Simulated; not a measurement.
# PrAg2Si2, PBE: a self-consistent calculation at fixed positions

Program: an electronic-structure code (development build), plane waves with its own PAW datasets. The cell is strained, with displaced atoms. It was generated, and needn't be a real material.

## Input

Lengths are in Å, energies in eV and positions fractional. Keys for the starting density, mixing and convergence are left out.

```yaml
crystal:
  lattice:
    - [0.004914, 4.200563, -0.00499]
    - [4.223828, 0.004914, -0.016586]
    - [2.135284, 2.10903, -5.304666]
  atoms:
    - { symbol: Pr, position: [0.982008, 0.081931, 0.983919] }
    - { symbol: Ag, position: [0.713586, 0.244866, 0.508278] }
    - { symbol: Ag, position: [0.256062, 0.714918, 0.505827] }
    - { symbol: Si, position: [0.383105, 0.35249, 0.265051] }
    - { symbol: Si, position: [0.639002, 0.594865, 0.792546] }
kpoints:
  mp_grid: { grid: [5, 5, 4], shift: [0.0, 0.5, 0.5] }
magnetization:
  spin_polarized: false
scf:
  occupations: { method: fermi_dirac }
  lower_state_search: "off"
hamiltonian:
  pseudopotentials: { kind: paw }
  xc: pbe
basis:
  ecutwfc: 420
```

## Result

- Free energy: -23387.9418 eV per cell, -4677.5884 eV per atom (its zero depends on the PAW datasets)
- Energy extrapolated to zero smearing: -23387.7198 eV per cell
- Valence electrons: 59
- k-points at the start of the run: 50
- Spin: not polarised

Electrons near each atom are the smooth valence density's integral over a sphere (radii in Å: Pr 1.40, Ag 1.40, Si 1.40). The spheres may overlap, only waves up to 11 Å⁻¹ are summed, and the values aren't ionic charges.

| Atom | Electrons |
|---|---|
| Pr 1 | 10.46 |
| Ag 2 | 18.38 |
| Ag 3 | 18.38 |
| Si 4 | 3.65 |
| Si 5 | 3.50 |

Long-wave Fourier components of the smooth valence density, as its integral over the cell times exp(-iG·r), in electrons:

| h k l | d, Å | Re | Im |
|---|---|---|---|
| 0 0 1 | 5.294 | -22.8 | 2.35 |
| 0 1 1 | 3.934 | 7.09 | -2.86 |
| 0 1 0 | 3.913 | 1.10 | -4.64 |
| 1 0 1 | 3.908 | 8.25 | 2.60 |
| 1 0 0 | 3.901 | 1.00 | 0.71 |
| 1 1 1 | 2.982 | -17.4 | -6.28 |
| 1 -1 0 | 2.975 | -18.0 | 3.45 |
| 0 1 2 | 2.719 | 2.90 | -1.76 |
| 1 0 2 | 2.705 | 2.48 | 1.12 |
| 1 0 -1 | 2.699 | 8.93 | 0.63 |
| 0 1 -1 | 2.698 | 6.67 | -2.08 |
| 0 0 2 | 2.647 | 25.8 | -0.53 |
| 1 1 2 | 2.606 | 26.8 | 2.09 |
| 1 -1 -1 | 2.598 | 25.6 | 2.48 |

This state isn't known to be the ground state.
